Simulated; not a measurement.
# Hg4Zn2Ge2Se8, r2SCAN: a self-consistent calculation at fixed positions

Program: an electronic-structure code (development build), plane waves with its own PAW datasets. The cell is a known structure type with other elements put in, then strained and with its atoms displaced. It was generated, and needn't be a real material.

## Input

Lengths are in Å, energies in eV and positions fractional. Keys for the starting density, mixing and convergence are left out.

```yaml
crystal:
  lattice:
    - [6.781634, 0.011917, -0.048237]
    - [0.012476, 7.083092, -0.020874]
    - [-0.070067, -0.025102, 8.368466]
  atoms:
    - { symbol: Hg, position: [0.061558, 0.836975, 0.880802] }
    - { symbol: Hg, position: [0.55238, 0.182273, 0.401357] }
    - { symbol: Hg, position: [0.539236, 0.692647, 0.103533] }
    - { symbol: Hg, position: [0.056787, 0.300723, 0.596211] }
    - { symbol: Zn, position: [0.542248, 0.682302, 0.660309] }
    - { symbol: Zn, position: [0.014189, 0.294911, 0.141194] }
    - { symbol: Ge, position: [0.023575, 0.826499, 0.383924] }
    - { symbol: Ge, position: [0.516027, 0.166646, 0.884093] }
    - { symbol: Se, position: [0.650427, 0.357884, 0.664205] }
    - { symbol: Se, position: [0.164876, 0.658518, 0.137925] }
    - { symbol: Se, position: [0.636504, 0.878333, 0.872294] }
    - { symbol: Se, position: [0.129096, 0.143593, 0.39139] }
    - { symbol: Se, position: [0.660848, 0.788058, 0.4038] }
    - { symbol: Se, position: [0.17137, 0.182841, 0.887994] }
    - { symbol: Se, position: [0.158148, 0.652127, 0.607269] }
    - { symbol: Se, position: [0.665326, 0.316356, 0.139336] }
kpoints:
  mp_grid: { grid: [3, 3, 2], shift: [0.5, 0.5, 0.0] }
magnetization:
  spin_polarized: false
scf:
  occupations: { method: fermi_dirac }
  lower_state_search: "off"
hamiltonian:
  pseudopotentials: { kind: paw }
  xc: r2scan
basis:
  ecutwfc: 500
```

## Result

- Free energy: -114393.1317 eV per cell, -7149.5707 eV per atom (its zero depends on the PAW datasets)
- Energy extrapolated to zero smearing: -114393.0366 eV per cell
- Valence electrons: 260
- k-points at the start of the run: 10
- Spin: not polarised

Electrons near each atom are the smooth valence density's integral over a sphere (radii in Å: Hg 1.40, Zn 1.40, Ge 1.40, Se 1.40). The spheres may overlap, only waves up to 11 Å⁻¹ are summed, and the values aren't ionic charges.

| Atom | Electrons |
|---|---|
| Hg 1 | 18.63 |
| Hg 2 | 18.61 |
| Hg 3 | 18.68 |
| Hg 4 | 18.97 |
| Zn 5 | 11.35 |
| Zn 6 | 11.21 |
| Ge 7 | 13.02 |
| Ge 8 | 13.21 |
| Se 9 | 15.12 |
| Se 10 | 15.09 |
| Se 11 | 15.38 |
| Se 12 | 15.70 |
| Se 13 | 15.10 |
| Se 14 | 15.20 |
| Se 15 | 15.12 |
| Se 16 | 15.13 |

Long-wave Fourier components of the smooth valence density, as its integral over the cell times exp(-iG·r), in electrons:

| h k l | d, Å | Re | Im |
|---|---|---|---|
| 0 0 1 | 8.368 | -3.18 | 3.70 |
| 0 1 0 | 7.083 | 6.99 | -2.51 |
| 1 0 0 | 6.781 | -1.62 | -1.92 |
| 0 1 -1 | 5.422 | 3.67 | 9.65 |
| 0 1 1 | 5.391 | 6.99 | 14.9 |
| 1 0 -1 | 5.309 | -18.5 | -1.60 |
| 1 0 1 | 5.229 | -4.95 | -1.44 |
| 1 1 0 | 4.907 | 4.88 | -3.80 |
| 1 -1 0 | 4.890 | 1.36 | 1.25 |
| 1 1 -1 | 4.261 | 7.52 | 4.94 |
| 1 -1 -1 | 4.235 | -5.39 | -3.69 |
| 1 -1 1 | 4.209 | -1.96 | 2.20 |
| 1 1 1 | 4.205 | 5.44 | -9.09 |
| 0 0 2 | 4.184 | 13.4 | 5.72 |

This state isn't known to be the ground state.
